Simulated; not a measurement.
# La2Os2, PBE with spin-orbit coupling: a self-consistent calculation at fixed positions

Program: an electronic-structure code (development build), plane waves with its own PAW datasets. The cell is a known structure type with other elements put in, at an estimated volume. It was generated, and needn't be a real material.

## Input

Lengths are in Å, energies in eV and positions fractional. Keys for the starting density, mixing and convergence are left out.

```yaml
crystal:
  lattice:
    - [0.0, 5.67801318, 5.67801318]
    - [2.83900659, 0.0, 2.83900659]
    - [2.83900659, 2.83900659, 0.0]
  atoms:
    - { symbol: La, position: [0.0, 0.0, 0.0] }
    - { symbol: La, position: [0.5, 0.0, 0.0] }
    - { symbol: Os, position: [0.25, 0.5, 0.5], spin: 2, spin_axis: [0.70711, 0.70711, 0.0] }
    - { symbol: Os, position: [0.75, 0.5, 0.5], spin: -2, spin_axis: [0.70711, 0.70711, 0.0] }
kpoints:
  mp_grid: { grid: [3, 6, 6], shift: [0.5, 0.0, 0.0] }
magnetization:
  noncollinear: true
  spin_orbit: true
scf:
  occupations: { method: cold, width: 0.0912 }
hamiltonian:
  pseudopotentials: { kind: paw_fr }
  xc: pbe
basis:
  ecutwfc: 420
```

## Result

- Free energy: -35334.8927 eV per cell, -8833.7232 eV per atom (its zero depends on the PAW datasets)
- Energy extrapolated to zero smearing: -35334.8952 eV per cell
- Valence electrons: 54
- k-points at the start of the run: 108 (the crystal's symmetry wasn't imposed)
- Spin: spinor wavefunctions, with every site's spin moment under 0.01 μB

Electrons near each atom are the smooth valence density's integral over a sphere (radii in Å: La 1.40, Os 1.40). The spheres may overlap, only waves up to 11 Å⁻¹ are summed, and the values aren't ionic charges.

| Atom | Electrons |
|---|---|
| La 1 | 8.57 |
| La 2 | 8.57 |
| Os 3 | 14.95 |
| Os 4 | 14.95 |

Long-wave Fourier components of the smooth valence density, as its integral over the cell times exp(-iG·r), in electrons:

| h k l | d, Å | Re | Im |
|---|---|---|---|
| 0 0 1 | 3.278 | -10.6 | 0.00 |
| 0 1 0 | 3.278 | -10.6 | 0.00 |
| 2 0 0 | 3.278 | -10.6 | 0.00 |
| 2 1 1 | 3.278 | -10.6 | 0.00 |
| 0 1 1 | 2.839 | 24.5 | 0.00 |
| 2 0 1 | 2.839 | 24.5 | 0.00 |
| 2 1 0 | 2.839 | 24.5 | 0.00 |
| 0 1 -1 | 2.007 | 13.1 | 0.00 |
| 2 0 -1 | 2.007 | 13.1 | 0.00 |
| 2 1 2 | 2.007 | 13.1 | 0.00 |
| 2 2 1 | 2.007 | 13.1 | 0.00 |
| 2 -1 0 | 2.007 | 13.1 | 0.00 |
| 4 1 1 | 2.007 | 13.1 | 0.00 |
| 0 1 2 | 1.712 | -6.11 | 0.00 |

This state isn't known to be the ground state.
